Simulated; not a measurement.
# Ag2InCe, a composed functional: a self-consistent calculation at fixed positions

Program: an electronic-structure code (development build), plane waves with its own PAW datasets. The cell is a known structure type with other elements put in, at an estimated volume. It was generated, and needn't be a real material.

## Input

Lengths are in Å, energies in eV and positions fractional. Keys for the starting density, mixing and convergence are left out.

```yaml
crystal:
  lattice:
    - [0.0, 3.619502, 3.619502]
    - [3.619502, 0.0, 3.619502]
    - [3.619502, 3.619502, 0.0]
  atoms:
    - { symbol: Ag, position: [0.25, 0.25, 0.25] }
    - { symbol: Ag, position: [0.75, 0.75, 0.75] }
    - { symbol: In, position: [0.0, 0.0, 0.0] }
    - { symbol: Ce, position: [0.5, 0.5, 0.5], spin: 1.0 }
kpoints:
  mp_grid: { grid: [3, 3, 3], shift: [0, 0, 0] }
magnetization:
  spin_polarized: true
scf:
  occupations: { method: fermi_dirac }
hamiltonian:
  pseudopotentials: { kind: paw }
  xc:
    exchange: hjs_pbesol
    correlation: pbesol
    exx: { coeff: 0.205, omega: 0.262 }
basis:
  ecutwfc: 420
```

## Result

The hybrid ran on the mesh above. Its free energy and density were then corrected to a 4×4×4 mesh, by adding the change that a PBEsol run showed between the two meshes.

- Free energy: -27133.4841 eV per cell, -6783.3710 eV per atom (its zero depends on the PAW datasets)
- Valence electrons: 63
- k-points at the start of the run: 4
- Spin: collinear
- Total spin moment of the cell: about 1.2 μB

Electrons near each atom are the smooth valence density's integral over a sphere (radii in Å: Ag 1.40, In 1.40, Ce 1.40). The spheres may overlap, only waves up to 11 Å⁻¹ are summed, and the values aren't ionic charges. The spin moments are the program's own, from other spheres that don't overlap.

| Atom | Electrons | Spin moment, μB |
|---|---|---|
| Ag 1 | 18.07 | 0.02 |
| Ag 2 | 18.07 | 0.02 |
| In 3 | 11.39 | 0.01 |
| Ce 4 | 9.27 | 1.02 |

Long-wave Fourier components of the smooth valence density, as its integral over the cell times exp(-iG·r), in electrons:

| h k l | d, Å | Re | Im |
|---|---|---|---|
| 0 0 1 | 4.179 | 2.60 | 0.00 |
| 0 1 0 | 4.179 | 2.60 | 0.00 |
| 1 0 0 | 4.179 | 2.60 | 0.00 |
| 1 1 1 | 4.179 | 2.60 | 0.00 |
| 0 1 1 | 3.619 | -13.8 | 0.00 |
| 1 0 1 | 3.619 | -13.8 | 0.00 |
| 1 1 0 | 3.619 | -13.8 | 0.00 |
| 0 1 -1 | 2.559 | 31.9 | 0.00 |
| 1 0 -1 | 2.559 | 31.9 | 0.00 |
| 1 1 2 | 2.559 | 31.9 | 0.00 |
| 1 2 1 | 2.559 | 31.9 | 0.00 |
| 1 -1 0 | 2.559 | 31.9 | 0.00 |
| 2 1 1 | 2.559 | 31.9 | 0.00 |
| 0 1 2 | 2.183 | 3.14 | 0.00 |

This state isn't known to be the ground state. An open f shell has many self-consistent states, and a run often ends in a higher one.
